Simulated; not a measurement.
# Zr2Rh, r2SCAN: a self-consistent calculation at fixed positions

Program: an electronic-structure code (development build), plane waves with its own PAW datasets. The cell is a known structure type with other elements put in, at an estimated volume. It was generated, and needn't be a real material.

## Input

Lengths are in Å, energies in eV and positions fractional. Keys for the starting density, mixing and convergence are left out.

```yaml
crystal:
  lattice:
    - [0.0, 3.307979, 0.0]
    - [3.307979, 0.0, 0.0]
    - [1.653989, 1.653989, -5.444877]
  atoms:
    - { symbol: Zr, position: [0.3446, 0.3446, 0.3108] }
    - { symbol: Zr, position: [0.6554, 0.6554, 0.6892] }
    - { symbol: Rh, position: [0.0, 0.0, 0.0] }
kpoints:
  mp_grid: { grid: [6, 6, 4], shift: [0.5, 0.5, 0.5] }
magnetization:
  spin_polarized: false
scf:
  occupations: { method: fermi_dirac }
  lower_state_search: "off"
hamiltonian:
  pseudopotentials: { kind: paw }
  xc: r2scan
basis:
  ecutwfc: 500
```

## Result

- Free energy: -14807.1404 eV per cell, -4935.7135 eV per atom (its zero depends on the PAW datasets)
- Energy extrapolated to zero smearing: -14807.1065 eV per cell
- Valence electrons: 41
- k-points at the start of the run: 42
- Spin: not polarised

Electrons near each atom are the smooth valence density's integral over a sphere (radii in Å: Zr 1.40, Rh 1.40). The spheres may overlap, only waves up to 11 Å⁻¹ are summed, and the values aren't ionic charges.

| Atom | Electrons |
|---|---|
| Zr 1 | 10.03 |
| Zr 2 | 10.03 |
| Rh 3 | 16.29 |

Long-wave Fourier components of the smooth valence density, as the integral over the cell of the density times exp(-iG·r), in electrons:

| h k l | d, Å | Re | Im |
|---|---|---|---|
| 0 0 1 | 5.445 | 7.58 | 0.00 |
| 0 1 0 | 3.165 | 4.23 | 0.00 |
| 0 1 1 | 3.165 | 4.23 | 0.00 |
| 1 0 0 | 3.165 | 4.23 | 0.00 |
| 1 0 1 | 3.165 | 4.23 | 0.00 |
| 0 0 2 | 2.722 | 2.36 | 0.00 |
| 0 1 2 | 2.445 | 17.4 | 0.00 |
| 0 1 -1 | 2.445 | 17.4 | 0.00 |
| 1 0 2 | 2.445 | 17.4 | 0.00 |
| 1 0 -1 | 2.445 | 17.4 | 0.00 |
| 1 1 1 | 2.339 | 16.5 | 0.00 |
| 1 -1 0 | 2.339 | 16.5 | 0.00 |
| 1 1 0 | 2.149 | 4.74 | 0.00 |
| 1 1 2 | 2.149 | 4.74 | 0.00 |

This state isn't known to be the ground state.
